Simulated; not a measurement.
# Cs2MoBr6Na, PBE: a self-consistent calculation at fixed positions

Program: an electronic-structure code (development build), plane waves with its own PAW datasets. The cell is a known structure type with other elements put in, at an estimated volume. It was generated, and needn't be a real material.

## Input

Lengths are in Å, energies in eV and positions fractional. Keys for the starting density, mixing and convergence are left out.

```yaml
crystal:
  lattice:
    - [0.0, 5.380735, 5.380735]
    - [5.380735, 0.0, 5.380735]
    - [5.380735, 5.380735, 0.0]
  atoms:
    - { symbol: Cs, position: [0.75, 0.75, 0.75] }
    - { symbol: Cs, position: [0.25, 0.25, 0.25] }
    - { symbol: Mo, position: [0.5, 0.5, 0.5] }
    - { symbol: Br, position: [0.26496, 0.73504, 0.73504] }
    - { symbol: Br, position: [0.73504, 0.26496, 0.73504] }
    - { symbol: Br, position: [0.73504, 0.26496, 0.26496] }
    - { symbol: Br, position: [0.26496, 0.73504, 0.26496] }
    - { symbol: Br, position: [0.73504, 0.73504, 0.26496] }
    - { symbol: Br, position: [0.26496, 0.26496, 0.73504] }
    - { symbol: Na, position: [0.0, 0.0, 0.0] }
kpoints:
  mp_grid: { grid: [3, 3, 3], shift: [0.0, 0.0, 0.0] }
magnetization:
  spin_polarized: false
scf:
  occupations: { method: cold, width: 0.2469 }
  lower_state_search: "off"
hamiltonian:
  pseudopotentials: { kind: paw }
  xc: pbe
basis:
  ecutwfc: 420
```

## Result

- Free energy: -34494.5358 eV per cell, -3449.4536 eV per atom (its zero depends on the PAW datasets)
- Energy extrapolated to zero smearing: -34494.4880 eV per cell
- Valence electrons: 83
- k-points at the start of the run: 4
- Spin: not polarised

Electrons near each atom are the smooth valence density's integral over a sphere (radii in Å: Cs 1.40, Mo 1.40, Br 1.40, Na 1.40). The spheres may overlap, only waves up to 11 Å⁻¹ are summed, and the values aren't ionic charges.

| Atom | Electrons |
|---|---|
| Cs 1 | 6.68 |
| Cs 2 | 6.68 |
| Mo 3 | 12.61 |
| Br 4 | 6.16 |
| Br 5 | 6.16 |
| Br 6 | 6.16 |
| Br 7 | 6.16 |
| Br 8 | 6.16 |
| Br 9 | 6.16 |
| Na 10 | 8.29 |

Long-wave Fourier components of the smooth valence density, as its integral over the cell times exp(-iG·r), in electrons:

| h k l | d, Å | Re | Im |
|---|---|---|---|
| 0 1 0 | 6.213 | -7.03 | 0.00 |
| 1 0 0 | 6.213 | -7.03 | 0.00 |
| 1 1 1 | 6.213 | -7.03 | 0.00 |
| 0 0 1 | 6.213 | -7.03 | 0.00 |
| 0 1 1 | 5.381 | 17.8 | 0.00 |
| 1 0 1 | 5.381 | 17.8 | 0.00 |
| 1 1 0 | 5.381 | 17.8 | 0.00 |
| 1 -1 0 | 3.805 | 17.4 | 0.00 |
| 1 2 1 | 3.805 | 17.4 | 0.00 |
| 2 1 1 | 3.805 | 17.4 | 0.00 |
| 0 1 -1 | 3.805 | 17.4 | 0.00 |
| 1 0 -1 | 3.805 | 17.4 | 0.00 |
| 1 1 2 | 3.805 | 17.4 | 0.00 |
| 0 2 1 | 3.245 | -0.85 | 0.00 |

This state isn't known to be the ground state.
